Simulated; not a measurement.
# Sn2Lu2Au2, PBE: a self-consistent calculation at fixed positions

Program: an electronic-structure code (development build), plane waves with its own PAW datasets. The cell is strained, with displaced atoms. It was generated, and needn't be a real material.

## Input

Lengths are in Å, energies in eV and positions fractional. Keys for the starting density, mixing and convergence are left out.

```yaml
crystal:
  lattice:
    - [-3.343428, 6.508481, 3.232247]
    - [3.278289, -0.031867, 3.230843]
    - [3.337765, 3.29708, -0.091343]
  atoms:
    - { symbol: Sn, position: [0.988364, 0.963203, 0.056045] }
    - { symbol: Sn, position: [0.490113, 0.502671, 0.011449] }
    - { symbol: Lu, position: [0.26432, 0.719197, 0.525434] }
    - { symbol: Lu, position: [0.721963, 0.222628, 0.550942] }
    - { symbol: Au, position: [0.125831, 0.413891, 0.227428] }
    - { symbol: Au, position: [0.638784, 0.891116, 0.257883] }
kpoints:
  mp_grid: { grid: [3, 5, 5], shift: [0.0, 0.5, 0.5] }
magnetization:
  spin_polarized: false
scf:
  occupations: { method: fermi_dirac }
  lower_state_search: "off"
hamiltonian:
  pseudopotentials: { kind: paw }
  xc: pbe
basis:
  ecutwfc: 420
```

## Result

- Free energy: -67815.8022 eV per cell, -11302.6337 eV per atom (its zero depends on the PAW datasets)
- Energy extrapolated to zero smearing: -67815.7864 eV per cell
- Valence electrons: 116
- k-points at the start of the run: 38
- Spin: not polarised

Electrons near each atom are the smooth valence density's integral over a sphere (radii in Å: Sn 1.40, Lu 1.40, Au 1.40). The spheres may overlap, only waves up to 11 Å⁻¹ are summed, and the values aren't ionic charges.

| Atom | Electrons |
|---|---|
| Sn 1 | 12.36 |
| Sn 2 | 12.39 |
| Lu 3 | 22.90 |
| Lu 4 | 22.94 |
| Au 5 | 18.06 |
| Au 6 | 18.15 |

Long-wave Fourier components of the smooth valence density, as the integral over the cell of the density times exp(-iG·r), in electrons:

| h k l | d, Å | Re | Im |
|---|---|---|---|
| 1 0 0 | 7.587 | -5.07 | 0.82 |
| 1 0 1 | 4.011 | 4.41 | -5.84 |
| 0 1 1 | 3.966 | 2.97 | -0.94 |
| 0 1 0 | 3.953 | -1.87 | 4.04 |
| 0 0 1 | 3.885 | -17.3 | -22.9 |
| 1 -1 0 | 3.793 | -22.0 | 32.0 |
| 2 0 0 | 3.793 | -20.3 | -28.2 |
| 1 1 1 | 3.744 | -14.3 | 26.9 |
| 1 -1 -1 | 3.323 | 27.3 | 4.51 |
| 2 0 1 | 3.283 | 27.6 | -5.61 |
| 1 1 0 | 3.275 | 27.4 | 16.5 |
| 1 0 -1 | 3.085 | 7.26 | 3.30 |
| 2 -1 0 | 3.019 | 6.72 | -0.46 |
| 2 1 1 | 2.963 | 4.64 | 2.09 |

This state isn't known to be the ground state.
